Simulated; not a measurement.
# IrTe6Ba, a composed functional: a self-consistent calculation at fixed positions

Program: an electronic-structure code (development build), plane waves with its own PAW datasets. The cell is a known structure type with other elements put in, then strained and with its atoms displaced. It was generated, and needn't be a real material.

## Input

Lengths are in Å, energies in eV and positions fractional. Keys for the starting density, mixing and convergence are left out.

```yaml
crystal:
  lattice:
    - [4.83675, 2.659541, 3.16137]
    - [-4.701438, 2.453819, 3.136175]
    - [-0.110504, -5.392725, 3.394505]
  atoms:
    - { symbol: Ir, position: [0.977371, 0.006447, 0.016091] }
    - { symbol: Te, position: [0.236555, 0.358608, 0.985104] }
    - { symbol: Te, position: [0.927623, 0.203158, 0.31544] }
    - { symbol: Te, position: [0.333102, 0.971979, 0.282545] }
    - { symbol: Te, position: [0.802362, 0.673061, 0.068223] }
    - { symbol: Te, position: [0.089682, 0.776822, 0.662334] }
    - { symbol: Te, position: [0.677772, 0.075966, 0.728623] }
    - { symbol: Ba, position: [0.485995, 0.535691, 0.516321] }
kpoints:
  mp_grid: { grid: [2, 2, 2], shift: [0, 0, 0] }
magnetization:
  spin_polarized: false
scf:
  occupations: { method: gaussian, width: 0.2038 }
hamiltonian:
  pseudopotentials: { kind: paw }
  xc:
    exchange: pbe
    correlation: pbe
    exx: { coeff: 0.268, omega: 0.102 }
basis:
  ecutwfc: 420
```

## Result

The hybrid ran on the mesh above. Its free energy and density were then corrected to a 3×3×3 mesh, by adding the change that a PBE run showed between the two meshes.

- Free energy: -59800.2658 eV per cell, -7475.0332 eV per atom (its zero depends on the PAW datasets)
- Valence electrons: 123
- k-points at the start of the run: 8
- Spin: not polarised

Electrons near each atom are the smooth valence density's integral over a sphere (radii in Å: Ir 1.40, Te 1.40, Ba 1.40). The spheres may overlap, only waves up to 11 Å⁻¹ are summed, and the values aren't ionic charges.

| Atom | Electrons |
|---|---|
| Ir 1 | 16.76 |
| Te 2 | 14.09 |
| Te 3 | 14.23 |
| Te 4 | 14.05 |
| Te 5 | 14.35 |
| Te 6 | 13.99 |
| Te 7 | 14.08 |
| Ba 8 | 7.36 |

Long-wave Fourier components of the smooth valence density, as its integral over the cell times exp(-iG·r), in electrons:

| h k l | d, Å | Re | Im |
|---|---|---|---|
| 0 0 1 | 6.324 | 16.4 | -5.84 |
| 1 0 0 | 6.239 | 24.1 | -0.12 |
| 0 1 0 | 6.066 | 24.5 | -0.95 |
| 1 -1 0 | 4.766 | 11.8 | 2.63 |
| 1 0 -1 | 4.714 | 20.8 | 7.00 |
| 0 1 -1 | 4.540 | 7.67 | -0.01 |
| 0 1 1 | 4.231 | -8.50 | -5.27 |
| 1 0 1 | 4.211 | 10.3 | -1.28 |
| 1 1 0 | 4.026 | 8.43 | 6.10 |
| 1 -1 -1 | 3.863 | 28.2 | 10.1 |
| 1 -1 1 | 3.751 | 27.5 | -4.15 |
| 1 1 -1 | 3.596 | 18.3 | -0.26 |
| 1 1 1 | 3.226 | -48.4 | 11.0 |
| 0 0 2 | 3.162 | 0.30 | -8.82 |

This state isn't known to be the ground state.
